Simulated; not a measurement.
# Hf7O16, r2SCAN +U: a self-consistent calculation at fixed positions

Program: an electronic-structure code (development build), plane waves with its own PAW datasets. The cell is a crystal's, with a point defect. It was generated, and needn't be a real material.

## Input

Lengths are in Å, energies in eV and positions fractional. Keys for the starting density, mixing and convergence are left out.

```yaml
crystal:
  lattice:
    - [0.0, 5.06441176, 5.06441176]
    - [5.06441176, 0.0, 5.06441176]
    - [5.06441176, 5.06441176, 0.0]
  atoms:
    - { symbol: Hf, position: [0.0, 0.0, 0.5] }
    - { symbol: Hf, position: [0.0, 0.5, 0.0] }
    - { symbol: Hf, position: [0.0, 0.5, 0.5] }
    - { symbol: Hf, position: [0.5, 0.0, 0.0] }
    - { symbol: Hf, position: [0.5, 0.0, 0.5] }
    - { symbol: Hf, position: [0.5, 0.5, 0.0] }
    - { symbol: Hf, position: [0.5, 0.5, 0.5] }
    - { symbol: O, position: [0.130914519, 0.130914519, 0.130914519] }
    - { symbol: O, position: [0.130914519, 0.130914519, 0.607256443] }
    - { symbol: O, position: [0.130914519, 0.607256443, 0.130914519] }
    - { symbol: O, position: [0.125, 0.625, 0.625] }
    - { symbol: O, position: [0.607256443, 0.130914519, 0.130914519] }
    - { symbol: O, position: [0.625, 0.125, 0.625] }
    - { symbol: O, position: [0.625, 0.625, 0.125] }
    - { symbol: O, position: [0.625, 0.625, 0.625] }
    - { symbol: O, position: [0.375, 0.375, 0.375] }
    - { symbol: O, position: [0.375, 0.375, 0.875] }
    - { symbol: O, position: [0.375, 0.875, 0.375] }
    - { symbol: O, position: [0.392743557, 0.869085481, 0.869085481] }
    - { symbol: O, position: [0.875, 0.375, 0.375] }
    - { symbol: O, position: [0.869085481, 0.392743557, 0.869085481] }
    - { symbol: O, position: [0.869085481, 0.869085481, 0.392743557] }
    - { symbol: O, position: [0.869085481, 0.869085481, 0.869085481] }
kpoints:
  mp_grid: { grid: [3, 3, 3], shift: [0.0, 0.0, 0.0] }
magnetization:
  spin_polarized: true
  initial_magnetization: 3.0
scf:
  occupations: { method: fermi_dirac, width: 0.0672 }
hamiltonian:
  pseudopotentials: { kind: paw }
  xc: r2scan
  hubbard:
    projectors: all-electron-ortho-atomic
    sites: [{ species: O, l: p, u_eff: 6.89 }]
basis:
  ecutwfc: 500
total_charge: -1
```

## Result

- Free energy: -119203.9226 eV per cell, -5182.7792 eV per atom (its zero depends on the PAW datasets)
- Energy extrapolated to zero smearing: -119203.9226 eV per cell
- Valence electrons: 279
- k-points at the start of the run: 14 (the crystal's symmetry wasn't imposed)
- Spin: collinear

Electrons near each atom are the smooth valence density's integral over a sphere (radii in Å: Hf 1.40, O 0.95). The spheres may overlap, only waves up to 11 Å⁻¹ are summed, and the values aren't ionic charges. The spin moments are the program's own, from other spheres that don't overlap.

| Atom | Electrons | Spin moment, μB |
|---|---|---|
| Hf 1 | 24.06 | -0.01 |
| Hf 2 | 24.04 | -0.01 |
| Hf 3 | 24.05 | -0.01 |
| Hf 4 | 24.06 | -0.01 |
| Hf 5 | 24.06 | -0.01 |
| Hf 6 | 24.05 | -0.01 |
| Hf 7 | 23.98 | 0.00 |
| O 8 | 5.64 | 0.82 |
| O 9 | 5.64 | 0.82 |
| O 10 | 5.89 | 0.01 |
| O 11 | 5.96 | 0.01 |
| O 12 | 5.64 | 0.82 |
| O 13 | 5.97 | 0.00 |
| O 14 | 5.96 | 0.01 |
| O 15 | 5.97 | 0.01 |
| O 16 | 5.97 | 0.04 |
| O 17 | 5.97 | 0.04 |
| O 18 | 5.97 | 0.05 |
| O 19 | 5.88 | 0.06 |
| O 20 | 5.97 | 0.04 |
| O 21 | 5.89 | 0.07 |
| O 22 | 5.88 | 0.06 |
| O 23 | 5.88 | 0.06 |

Long-wave Fourier components of the smooth valence density, as its integral over the cell times exp(-iG·r), in electrons:

| h k l | d, Å | Re | Im |
|---|---|---|---|
| 0 0 1 | 5.848 | -24.3 | 0.26 |
| 0 1 0 | 5.848 | -24.7 | 0.60 |
| 1 0 0 | 5.848 | -24.3 | 0.26 |
| 1 1 1 | 5.848 | -24.3 | -0.26 |
| 0 1 1 | 5.064 | -25.0 | 0.33 |
| 1 0 1 | 5.064 | -25.0 | -0.33 |
| 1 1 0 | 5.064 | -25.0 | 0.33 |
| 0 1 -1 | 3.581 | -19.1 | -0.02 |
| 1 0 -1 | 3.581 | -18.5 | 0.00 |
| 1 1 2 | 3.581 | -18.5 | 0.00 |
| 1 2 1 | 3.581 | -19.1 | -0.02 |
| 1 -1 0 | 3.581 | -19.1 | 0.02 |
| 2 1 1 | 3.581 | -18.5 | 0.00 |
| 0 1 2 | 3.054 | -17.2 | 0.43 |

This state isn't known to be the ground state.
